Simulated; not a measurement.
# CrF6Ni, PBE +U: a self-consistent calculation at fixed positions

Program: an electronic-structure code (development build), plane waves with its own PAW datasets. The cell is a known structure type with other elements put in, then strained and with its atoms displaced. It was generated, and needn't be a real material.

## Input

Lengths are in Å, energies in eV and positions fractional. Keys for the starting density, mixing and convergence are left out.

```yaml
crystal:
  lattice:
    - [4.889774, 0.012083, 0.006994]
    - [-2.434422, 4.298052, 0.014712]
    - [-0.000957, -2.851299, 4.224239]
  atoms:
    - { symbol: Cr, position: [0.001199, 0.014791, 0.993562] }
    - { symbol: F, position: [0.228084, 0.856539, 0.717727] }
    - { symbol: F, position: [0.856322, 0.115719, 0.769727] }
    - { symbol: F, position: [0.647277, 0.53209, 0.782934] }
    - { symbol: F, position: [0.726953, 0.080938, 0.231688] }
    - { symbol: F, position: [0.129466, 0.867493, 0.247021] }
    - { symbol: F, position: [0.375767, 0.490435, 0.235198] }
    - { symbol: Ni, position: [0.507266, 0.990825, 0.509832] }
kpoints:
  mp_grid: { grid: [5, 5, 4], shift: [0.0, 0.0, 0.5] }
magnetization:
  spin_polarized: true
scf:
  occupations: { method: fermi_dirac, width: 0.0394 }
hamiltonian:
  pseudopotentials: { kind: paw }
  xc: pbe
  hubbard:
    projectors: all-electron-ortho-atomic
    sites:
      - { species: Cr, l: d, u_eff: 5.62 }
      - { species: Ni, l: d, u_eff: 5.42 }
basis:
  ecutwfc: 420
```

## Result

- Free energy: -14062.0352 eV per cell, -1757.7544 eV per atom (its zero depends on the PAW datasets)
- Energy extrapolated to zero smearing: -14062.0350 eV per cell
- Valence electrons: 74
- k-points at the start of the run: 50
- Spin: collinear
- Total spin moment of the cell: about 4.0 μB

Electrons near each atom are the smooth valence density's integral over a sphere (radii in Å: Cr 1.40, F 0.96, Ni 1.38). The spheres may overlap, only waves up to 11 Å⁻¹ are summed, and the values aren't ionic charges. The spin moments are the program's own, from other spheres that don't overlap.

| Atom | Electrons | Spin moment, μB |
|---|---|---|
| Cr 1 | 14.98 | 1.80 |
| F 2 | 6.80 | 0.02 |
| F 3 | 6.84 | -0.02 |
| F 4 | 6.74 | -0.03 |
| F 5 | 6.78 | 0.02 |
| F 6 | 6.72 | -0.03 |
| F 7 | 6.76 | -0.02 |
| Ni 8 | 18.64 | 1.58 |

Long-wave Fourier components of the smooth valence density, as the integral over the cell of the density times exp(-iG·r), in electrons:

| h k l | d, Å | Re | Im |
|---|---|---|---|
| 0 0 1 | 4.236 | -2.12 | 1.06 |
| 0 1 -1 | 4.066 | -4.93 | -3.68 |
| 1 0 0 | 4.048 | -4.40 | 1.51 |
| 1 -1 0 | 4.027 | -3.94 | 2.79 |
| 0 1 0 | 3.578 | 29.7 | 2.98 |
| 1 0 -1 | 3.528 | 29.2 | 0.80 |
| 1 -1 1 | 3.526 | 30.3 | 0.07 |
| 1 0 1 | 2.555 | 14.6 | 3.00 |
| 0 1 -2 | 2.546 | 13.9 | 0.94 |
| 1 -1 -1 | 2.545 | 17.7 | 1.54 |
| 1 1 -1 | 2.480 | 6.71 | -0.74 |
| 1 -2 1 | 2.469 | 8.13 | -0.41 |
| 2 -1 0 | 2.445 | 4.91 | -2.08 |
| 0 1 1 | 2.197 | -5.55 | -2.05 |

This state isn't known to be the ground state.
